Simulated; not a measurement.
# Ni2Ga4Nd2, a composed functional: a self-consistent calculation at fixed positions

Program: an electronic-structure code (development build), plane waves with its own PAW datasets. The cell is strained, with displaced atoms. It was generated, and needn't be a real material.

## Input

Lengths are in Å, energies in eV and positions fractional. Keys for the starting density, mixing and convergence are left out.

```yaml
crystal:
  lattice:
    - [4.27045, 0.042329, -0.056338]
    - [2.046548, -9.153569, -0.070633]
    - [0.055545, -0.019985, -4.304742]
  atoms:
    - { symbol: Ni, position: [0.42349, 0.165574, 0.464488] }
    - { symbol: Ni, position: [0.608127, 0.829309, 0.504987] }
    - { symbol: Ga, position: [0.969004, 0.99673, 0.491404] }
    - { symbol: Nd, position: [0.166561, 0.725124, 0.983442] }
    - { symbol: Nd, position: [0.846994, 0.275861, 0.038191] }
    - { symbol: Ga, position: [0.302854, 0.445121, 0.517658] }
    - { symbol: Ga, position: [0.685405, 0.593987, 0.493479] }
    - { symbol: Ga, position: [0.464454, 0.005674, 0.004894] }
kpoints:
  mp_grid: { grid: [4, 2, 4], shift: [0.5, 0.5, 0.0] }
magnetization:
  spin_polarized: false
scf:
  occupations: { method: fermi_dirac, width: 0.0195 }
  lower_state_search: "off"
hamiltonian:
  pseudopotentials: { kind: paw }
  xc: { exchange: { rpbe: 0.46, pbe: 0.54 }, correlation: lda }
basis:
  ecutwfc: 420
```

## Result

- Free energy: -41833.7089 eV per cell, -5229.2136 eV per atom (its zero depends on the PAW datasets)
- Energy extrapolated to zero smearing: -41833.6712 eV per cell
- Valence electrons: 116
- k-points at the start of the run: 16
- Spin: not polarised

Electrons near each atom are the smooth valence density's integral over a sphere (radii in Å: Ni 1.38, Ga 1.40, Nd 1.40). The spheres may overlap, only waves up to 11 Å⁻¹ are summed, and the values aren't ionic charges.

| Atom | Electrons |
|---|---|
| Ni 1 | 17.60 |
| Ni 2 | 17.76 |
| Ga 3 | 12.06 |
| Nd 4 | 11.52 |
| Nd 5 | 11.50 |
| Ga 6 | 12.13 |
| Ga 7 | 12.36 |
| Ga 8 | 12.03 |

Long-wave Fourier components of the smooth valence density, as its integral over the cell times exp(-iG·r), in electrons:

| h k l | d, Å | Re | Im |
|---|---|---|---|
| 0 1 0 | 9.173 | 15.9 | 2.83 |
| 0 2 0 | 4.587 | -0.53 | -3.93 |
| 0 0 1 | 4.303 | -34.0 | -4.40 |
| 1 0 0 | 4.176 | -23.7 | 1.56 |
| 1 1 0 | 4.140 | -16.0 | 2.15 |
| 0 1 1 | 3.911 | -4.80 | -6.12 |
| 0 1 -1 | 3.882 | 6.49 | -0.33 |
| 1 -1 0 | 3.533 | 2.29 | 1.88 |
| 1 2 0 | 3.468 | -2.79 | -0.74 |
| 0 2 1 | 3.154 | -12.8 | 3.95 |
| 0 2 -1 | 3.123 | -5.89 | -0.16 |
| 0 3 0 | 3.058 | -6.10 | -0.71 |
| 1 0 1 | 3.033 | 19.7 | -5.10 |
| 1 1 1 | 3.026 | 16.5 | -4.54 |

This state isn't known to be the ground state.
